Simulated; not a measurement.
# Rb4H2, PBE: a self-consistent calculation at fixed positions

Program: an electronic-structure code (development build), plane waves with its own PAW datasets. The cell is a known structure type with other elements put in, then strained and with its atoms displaced. It was generated, and needn't be a real material.

## Input

Lengths are in Å, energies in eV and positions fractional. Keys for the starting density, mixing and convergence are left out.

```yaml
crystal:
  lattice:
    - [1.923247, 3.319364, -0.008435]
    - [-1.899634, 3.305731, 0.012409]
    - [-0.113591, 0.012502, 21.071044]
  atoms:
    - { symbol: Rb, position: [0.964954, 0.015279, 0.157222] }
    - { symbol: Rb, position: [0.007016, 0.967964, 0.338824] }
    - { symbol: Rb, position: [0.992985, 0.045954, 0.659895] }
    - { symbol: Rb, position: [0.947028, 0.97779, 0.836561] }
    - { symbol: H, position: [0.598676, 0.66896, 0.244823] }
    - { symbol: H, position: [0.344763, 0.331799, 0.750282] }
kpoints:
  mp_grid: { grid: [5, 5, 1], shift: [0.5, 0.0, 0.5] }
magnetization:
  spin_polarized: false
scf:
  occupations: { method: fermi_dirac }
  lower_state_search: "off"
hamiltonian:
  pseudopotentials: { kind: paw }
  xc: pbe
basis:
  ecutwfc: 420
```

## Result

- Free energy: -13099.9299 eV per cell, -2183.3217 eV per atom (its zero depends on the PAW datasets)
- Energy extrapolated to zero smearing: -13099.8848 eV per cell
- Valence electrons: 38
- k-points at the start of the run: 13
- Spin: not polarised

Electrons near each atom are the smooth valence density's integral over a sphere (radii in Å: Rb 1.40, H 0.66). The spheres may overlap, only waves up to 11 Å⁻¹ are summed, and the values aren't ionic charges.

| Atom | Electrons |
|---|---|
| Rb 1 | 7.47 |
| Rb 2 | 7.47 |
| Rb 3 | 7.47 |
| Rb 4 | 7.47 |
| H 5 | 0.61 |
| H 6 | 0.61 |

Long-wave Fourier components of the smooth valence density, as its integral over the cell times exp(-iG·r), in electrons:

| h k l | d, Å | Re | Im |
|---|---|---|---|
| 0 0 1 | 21.070 | 0.05 | 0.14 |
| 0 0 2 | 10.535 | -16.2 | -0.39 |
| 0 0 3 | 7.023 | -0.07 | -0.68 |
| 0 0 4 | 5.268 | -14.2 | -0.64 |
| 0 0 5 | 4.214 | 0.10 | 0.30 |
| 0 0 6 | 3.512 | 17.4 | 1.19 |
| 1 0 0 | 3.321 | 17.1 | 2.32 |
| 1 1 0 | 3.312 | 17.4 | 2.22 |
| 0 1 0 | 3.301 | 17.3 | -0.19 |
| 1 0 -1 | 3.285 | -0.74 | 1.16 |
| 1 0 1 | 3.276 | 0.35 | 1.53 |
| 1 1 1 | 3.273 | -1.68 | 0.88 |
| 1 1 -1 | 3.272 | 1.35 | 2.28 |
| 0 1 1 | 3.266 | 2.70 | 0.30 |

This state isn't known to be the ground state.
